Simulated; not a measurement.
# Cr2GeFeN4, r2SCAN +U: a self-consistent calculation at fixed positions

Program: an electronic-structure code (development build), plane waves with its own PAW datasets. The cell is a known structure type with other elements put in, at an estimated volume. It was generated, and needn't be a real material.

## Input

Lengths are in Å, energies in eV and positions fractional. Keys for the starting density, mixing and convergence are left out.

```yaml
crystal:
  lattice:
    - [0.0, 4.63171284, 0.0]
    - [4.63171284, 0.0, 0.0]
    - [2.31585642, 2.31585642, -4.55940247]
  atoms:
    - { symbol: Cr, position: [0.25, 0.75, 0.5] }
    - { symbol: Cr, position: [0.75, 0.25, 0.5] }
    - { symbol: Ge, position: [0.5, 0.5, 0.0] }
    - { symbol: Fe, position: [0.0, 0.0, 0.0] }
    - { symbol: "N", position: [0.3794, 0.3794, 0.7526] }
    - { symbol: "N", position: [0.6206, 0.132, 0.2474] }
    - { symbol: "N", position: [0.868, 0.868, 0.7526] }
    - { symbol: "N", position: [0.132, 0.6206, 0.2474] }
kpoints:
  mp_grid: { grid: [4, 4, 4], shift: [0.0, 0.0, 0.5] }
magnetization:
  spin_polarized: false
scf:
  occupations: { method: fermi_dirac }
  lower_state_search: "off"
hamiltonian:
  pseudopotentials: { kind: paw }
  xc: r2scan
  hubbard:
    projectors: all-electron-ortho-atomic
    sites:
      - { species: Cr, l: d, u_eff: 6.7 }
      - { species: Fe, l: d, u_eff: 3.0 }
basis:
  ecutwfc: 500
```

## Result

- Free energy: -17078.4880 eV per cell, -2134.8110 eV per atom (its zero depends on the PAW datasets)
- Energy extrapolated to zero smearing: -17078.4839 eV per cell
- Valence electrons: 78
- k-points at the start of the run: 11
- Spin: not polarised

Electrons near each atom are the smooth valence density's integral over a sphere (radii in Å: Cr 1.40, Ge 1.40, Fe 1.40, N 1.02). The spheres may overlap, only waves up to 11 Å⁻¹ are summed, and the values aren't ionic charges.

| Atom | Electrons |
|---|---|
| Cr 1 | 13.76 |
| Cr 2 | 13.76 |
| Ge 3 | 13.57 |
| Fe 4 | 15.79 |
| N 5 | 4.95 |
| N 6 | 4.95 |
| N 7 | 4.95 |
| N 8 | 4.95 |

Eigenvalues of the Hubbard occupation matrices (for one spin):

- Cr 1 3d: 0.13 0.14 0.14 0.93 0.96
- Cr 2 3d: 0.13 0.14 0.14 0.93 0.96
- Fe 4 3d: 0.40 0.40 0.44 0.99 0.99

Long-wave Fourier components of the smooth valence density, as its integral over the cell times exp(-iG·r), in electrons:

| h k l | d, Å | Re | Im |
|---|---|---|---|
| 0 0 1 | 4.559 | 2.35 | 0.00 |
| 0 1 0 | 4.130 | 1.58 | 0.00 |
| 0 1 1 | 4.130 | 1.58 | 0.00 |
| 1 0 0 | 4.130 | 1.58 | 0.00 |
| 1 0 1 | 4.130 | 1.58 | 0.00 |
| 1 1 1 | 3.275 | 2.06 | 0.00 |
| 1 -1 0 | 3.275 | 2.06 | 0.00 |
| 1 1 0 | 2.660 | 36.6 | 12.7 |
| 1 1 2 | 2.660 | 36.6 | -12.7 |
| 1 -1 1 | 2.660 | 36.6 | 12.7 |
| 1 -1 -1 | 2.660 | 36.6 | -12.7 |
| 0 1 2 | 2.541 | 1.83 | 0.00 |
| 0 1 -1 | 2.541 | 1.83 | 0.00 |
| 1 0 2 | 2.541 | 1.83 | 0.00 |

This state isn't known to be the ground state.
